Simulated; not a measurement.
# Ta2, PBE: a self-consistent calculation at fixed positions

Program: an electronic-structure code (development build), plane waves with its own PAW datasets. The cell is strained, with displaced atoms. It was generated, and needn't be a real material.

## Input

Lengths are in Å, energies in eV and positions fractional. Keys for the starting density, mixing and convergence are left out.

```yaml
crystal:
  lattice:
    - [-0.008147, 3.331599, 3.356917]
    - [1.646664, -1.674324, 1.682909]
    - [1.683252, 1.688545, -1.705277]
  atoms:
    - { symbol: Ta, position: [0.983802, 0.153938, 0.978691] }
    - { symbol: Ta, position: [0.482475, 0.543191, 0.447506] }
kpoints:
  mp_grid: { grid: [4, 7, 6], shift: [0.0, 0.0, 0.0] }
magnetization:
  spin_polarized: false
scf:
  occupations: { method: fermi_dirac }
  lower_state_search: "off"
hamiltonian:
  pseudopotentials: { kind: paw }
  xc: pbe
basis:
  ecutwfc: 420
```

## Result

- Free energy: -19864.3229 eV per cell, -9932.1615 eV per atom (its zero depends on the PAW datasets)
- Energy extrapolated to zero smearing: -19864.2769 eV per cell
- Valence electrons: 26
- k-points at the start of the run: 86
- Spin: not polarised

Electrons near each atom are the smooth valence density's integral over a sphere (radii in Å: Ta 1.40). The spheres may overlap, only waves up to 11 Å⁻¹ are summed, and the values aren't ionic charges.

| Atom | Electrons |
|---|---|
| Ta 1 | 11.28 |
| Ta 2 | 11.28 |

Long-wave Fourier components of the smooth valence density, as its integral over the cell times exp(-iG·r), in electrons:

| h k l | d, Å | Re | Im |
|---|---|---|---|
| 1 0 0 | 4.729 | 0.01 | -0.08 |
| 0 0 1 | 2.751 | 0.26 | -1.10 |
| 0 1 0 | 2.711 | -2.28 | -3.20 |
| 0 1 -1 | 2.387 | 6.03 | -6.88 |
| 1 0 -1 | 2.385 | 9.34 | -1.18 |
| 1 0 1 | 2.370 | 8.78 | 3.08 |
| 2 0 0 | 2.365 | 9.10 | 1.96 |
| 1 1 0 | 2.354 | 7.55 | -4.26 |
| 1 -1 0 | 2.351 | 6.50 | 5.76 |
| 1 1 -1 | 2.137 | -1.32 | -1.43 |
| 1 -1 1 | 2.124 | -1.52 | 1.07 |
| 2 0 -1 | 1.800 | 0.01 | 0.47 |
| 2 0 1 | 1.787 | 0.23 | -0.49 |
| 2 1 0 | 1.784 | -0.74 | -1.71 |

This state isn't known to be the ground state.
